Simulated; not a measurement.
# F12Sn2Cu2, a composed functional: a self-consistent calculation at fixed positions

Program: an electronic-structure code (development build), plane waves with its own PAW datasets. The cell is a slab in vacuum. It was generated, and needn't be a real material.

## Input

Lengths are in Å, energies in eV and positions fractional. Keys for the starting density, mixing and convergence are left out.

```yaml
crystal:
  lattice:
    - [4.97145, 0.0, 0.0]
    - [2.33543, 4.821399, 0.0]
    - [0.0, 0.0, 21.361093]
  atoms:
    - { symbol: F, position: [0.130997, 0.590309, 0.115311] }
    - { symbol: F, position: [0.678184, 0.363811, 0.323197] }
    - { symbol: F, position: [0.593785, 0.219018, 0.016888] }
    - { symbol: F, position: [0.137628, 0.981693, 0.223708] }
    - { symbol: F, position: [0.741017, 0.498256, 0.18905] }
    - { symbol: F, position: [0.28734, 0.270143, 0.399608] }
    - { symbol: F, position: [0.560078, 0.067814, 0.145785] }
    - { symbol: F, position: [0.103236, 0.834801, 0.356521] }
    - { symbol: Sn, position: [0.134612, 0.306297, 0.164439] }
    - { symbol: Sn, position: [0.700338, 0.049035, 0.376279] }
    - { symbol: Cu, position: [0.855847, 0.926525, 0.065591] }
    - { symbol: Cu, position: [0.41396, 0.668321, 0.271141] }
    - { symbol: F, position: [0.038075, 0.132625, 0.093237] }
    - { symbol: F, position: [0.595403, 0.891266, 0.301942] }
    - { symbol: F, position: [0.653549, 0.696605, 0.035352] }
    - { symbol: F, position: [0.23482, 0.446213, 0.24593] }
kpoints:
  mp_grid: { grid: [4, 4, 1], shift: [0.5, 0.0, 0.0] }
magnetization:
  spin_polarized: false
scf:
  occupations: { method: gaussian, width: 0.0368 }
  lower_state_search: "off"
hamiltonian:
  pseudopotentials: { kind: paw }
  xc: { exchange: { rpw86: 0.78, slater: 0.22 }, correlation: pbe }
basis:
  ecutwfc: 420
```

## Result

- Free energy: -34982.1187 eV per cell, -2186.3824 eV per atom (its zero depends on the PAW datasets)
- Energy extrapolated to zero smearing: -34982.1153 eV per cell
- Valence electrons: 150
- k-points at the start of the run: 8
- Spin: not polarised

Electrons near each atom are the smooth valence density's integral over a sphere (radii in Å: F 0.96, Sn 1.40, Cu 1.40). The spheres may overlap, only waves up to 11 Å⁻¹ are summed, and the values aren't ionic charges.

| Atom | Electrons |
|---|---|
| F 1 | 6.77 |
| F 2 | 6.72 |
| F 3 | 6.53 |
| F 4 | 6.68 |
| F 5 | 6.76 |
| F 6 | 6.66 |
| F 7 | 6.70 |
| F 8 | 6.71 |
| Sn 9 | 13.15 |
| Sn 10 | 12.74 |
| Cu 11 | 18.90 |
| Cu 12 | 18.99 |
| F 13 | 6.77 |
| F 14 | 6.73 |
| F 15 | 6.51 |
| F 16 | 6.73 |

Long-wave Fourier components of the smooth valence density, as its integral over the cell times exp(-iG·r), in electrons:

| h k l | d, Å | Re | Im |
|---|---|---|---|
| 0 0 1 | 21.361 | 29.8 | -107 |
| 0 0 2 | 10.681 | -24.1 | -15.7 |
| 0 0 3 | 7.120 | 20.1 | -19.4 |
| 0 0 4 | 5.340 | -9.53 | -27.1 |
| 0 1 0 | 4.821 | 14.1 | 1.36 |
| 0 1 1 | 4.703 | 8.68 | -0.81 |
| 0 1 -1 | 4.703 | 1.93 | 3.58 |
| 1 0 0 | 4.474 | -4.79 | 5.87 |
| 0 1 2 | 4.394 | 16.7 | -6.57 |
| 0 1 -2 | 4.394 | 24.1 | -8.85 |
| 1 0 1 | 4.379 | 7.31 | 18.6 |
| 1 0 -1 | 4.379 | 20.8 | 6.46 |
| 1 1 0 | 4.362 | 6.20 | 17.7 |
| 1 1 1 | 4.274 | -1.25 | -2.27 |

This state isn't known to be the ground state.
